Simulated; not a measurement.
# YRh3BN4Al4, a composed functional: a self-consistent calculation at fixed positions

Program: an electronic-structure code (development build), plane waves with its own PAW datasets. The cell is a stack of two films. It was generated, and needn't be a real material.

## Input

Lengths are in Å, energies in eV and positions fractional. Keys for the starting density, mixing and convergence are left out.

```yaml
crystal:
  lattice:
    - [4.618163, 0.007698, -0.06569]
    - [0.006108, 3.732221, -0.094096]
    - [-0.138121, -0.249342, 9.594094]
  atoms:
    - { symbol: "Y", position: [0.070367, 0.57898, 0.091905] }
    - { symbol: Rh, position: [0.098709, 0.115108, 0.320712] }
    - { symbol: Rh, position: [0.547227, 0.585187, 0.347147] }
    - { symbol: Rh, position: [0.525676, 0.17455, 0.116885] }
    - { symbol: B, position: [0.54724, 0.098335, 0.345831] }
    - { symbol: "N", position: [0.703377, 0.855505, 0.636406] }
    - { symbol: "N", position: [0.750469, 0.331801, 0.869421] }
    - { symbol: "N", position: [0.214269, 0.311571, 0.512228] }
    - { symbol: "N", position: [0.25341, 0.785743, 0.789746] }
    - { symbol: Al, position: [0.383038, 0.849918, 0.608089] }
    - { symbol: Al, position: [0.40349, 0.331464, 0.894116] }
    - { symbol: Al, position: [0.823961, 0.286606, 0.538465] }
    - { symbol: Al, position: [0.854504, 0.872513, 0.791631] }
kpoints:
  mp_grid: { grid: [4, 5, 2], shift: [0.5, 0.5, 0.0] }
magnetization:
  spin_polarized: false
scf:
  occupations: { method: fermi_dirac }
  lower_state_search: "off"
hamiltonian:
  pseudopotentials: { kind: paw }
  xc: { exchange: rpw86, correlation: pbe }
basis:
  ecutwfc: 420
```

## Result

- Free energy: -27133.6883 eV per cell, -2087.2068 eV per atom (its zero depends on the PAW datasets)
- Energy extrapolated to zero smearing: -27133.6278 eV per cell
- Valence electrons: 97
- k-points at the start of the run: 20
- Spin: not polarised

Electrons near each atom are the smooth valence density's integral over a sphere (radii in Å: Y 1.40, Rh 1.40, B 1.15, N 1.02, Al 1.40). The spheres may overlap, only waves up to 11 Å⁻¹ are summed, and the values aren't ionic charges.

| Atom | Electrons |
|---|---|
| Y 1 | 9.06 |
| Rh 2 | 16.56 |
| Rh 3 | 16.89 |
| Rh 4 | 16.46 |
| B 5 | 3.68 |
| N 6 | 5.42 |
| N 7 | 5.06 |
| N 8 | 4.95 |
| N 9 | 4.99 |
| Al 10 | 4.06 |
| Al 11 | 3.43 |
| Al 12 | 2.85 |
| Al 13 | 3.81 |

Long-wave Fourier components of the smooth valence density, as its integral over the cell times exp(-iG·r), in electrons:

| h k l | d, Å | Re | Im |
|---|---|---|---|
| 0 0 1 | 9.582 | -2.63 | -28.0 |
| 0 0 2 | 4.791 | -9.71 | 6.45 |
| 1 0 0 | 4.617 | -12.0 | -3.82 |
| 1 0 -1 | 4.206 | 4.33 | -4.05 |
| 1 0 1 | 4.114 | -6.80 | 8.24 |
| 0 1 0 | 3.728 | 0.48 | -11.3 |
| 0 1 -1 | 3.536 | 11.4 | -5.62 |
| 0 1 1 | 3.416 | -12.8 | -4.88 |
| 1 0 -2 | 3.373 | -2.09 | -2.16 |
| 1 0 2 | 3.278 | 1.98 | 3.95 |
| 0 0 3 | 3.194 | 9.08 | -11.8 |
| 0 1 -2 | 3.018 | -4.47 | 1.30 |
| 1 1 0 | 2.904 | 2.29 | -3.39 |
| 1 -1 0 | 2.898 | 6.42 | -3.08 |

This state isn't known to be the ground state.
